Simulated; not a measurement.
# NAl2Hf2, a composed functional: a self-consistent calculation at fixed positions

Program: an electronic-structure code (development build), plane waves with its own PAW datasets. The cell is a known structure type with other elements put in, at an estimated volume. It was generated, and needn't be a real material.

## Input

Lengths are in Å, energies in eV and positions fractional. Keys for the starting density, mixing and convergence are left out.

```yaml
crystal:
  lattice:
    - [3.980424, 0.0, 0.0]
    - [-1.990212, 3.447149, 0.0]
    - [0.0, 0.0, 6.368489]
  atoms:
    - { symbol: "N", position: [0.0, 0.0, 0.0] }
    - { symbol: Al, position: [0.3333, 0.6667, 0.6418] }
    - { symbol: Al, position: [0.6667, 0.3333, 0.3582] }
    - { symbol: Hf, position: [0.3333, 0.6667, 0.2643] }
    - { symbol: Hf, position: [0.6667, 0.3333, 0.7357] }
kpoints:
  mp_grid: { grid: [5, 5, 3], shift: [0.0, 0.0, 0.5] }
magnetization:
  spin_polarized: false
scf:
  occupations: { method: gaussian, width: 0.0359 }
  lower_state_search: "off"
hamiltonian:
  pseudopotentials: { kind: paw }
  xc: { exchange: r2scan, correlation: pbe }
basis:
  ecutwfc: 500
```

## Result

- Free energy: -32917.8626 eV per cell, -6583.5725 eV per atom (its zero depends on the PAW datasets)
- Energy extrapolated to zero smearing: -32917.8610 eV per cell
- Valence electrons: 63
- k-points at the start of the run: 24
- Spin: not polarised

Electrons near each atom are the smooth valence density's integral over a sphere (radii in Å: N 1.02, Al 1.40, Hf 1.40). The spheres may overlap, only waves up to 11 Å⁻¹ are summed, and the values aren't ionic charges.

| Atom | Electrons |
|---|---|
| N 1 | 4.40 |
| Al 2 | 3.02 |
| Al 3 | 3.02 |
| Hf 4 | 24.24 |
| Hf 5 | 24.24 |

Long-wave Fourier components of the smooth valence density, as its integral over the cell times exp(-iG·r), in electrons:

| h k l | d, Å | Re | Im |
|---|---|---|---|
| 0 0 1 | 6.369 | -2.40 | 0.00 |
| 0 1 0 | 3.447 | -16.0 | 0.00 |
| 1 0 0 | 3.447 | -16.0 | 0.00 |
| 1 -1 0 | 3.447 | -16.0 | 0.00 |
| 0 0 2 | 3.184 | -32.1 | 0.00 |
| 0 1 1 | 3.031 | 34.8 | 0.00 |
| 0 1 -1 | 3.031 | -23.9 | 0.00 |
| 1 0 1 | 3.031 | -23.9 | 0.00 |
| 1 0 -1 | 3.031 | 34.8 | 0.00 |
| 1 -1 1 | 3.031 | 34.7 | 0.00 |
| 1 -1 -1 | 3.031 | -23.9 | 0.00 |
| 0 1 2 | 2.339 | 12.2 | 0.00 |
| 0 1 -2 | 2.339 | 21.1 | 0.00 |
| 1 0 2 | 2.339 | 21.1 | 0.00 |

This state isn't known to be the ground state.
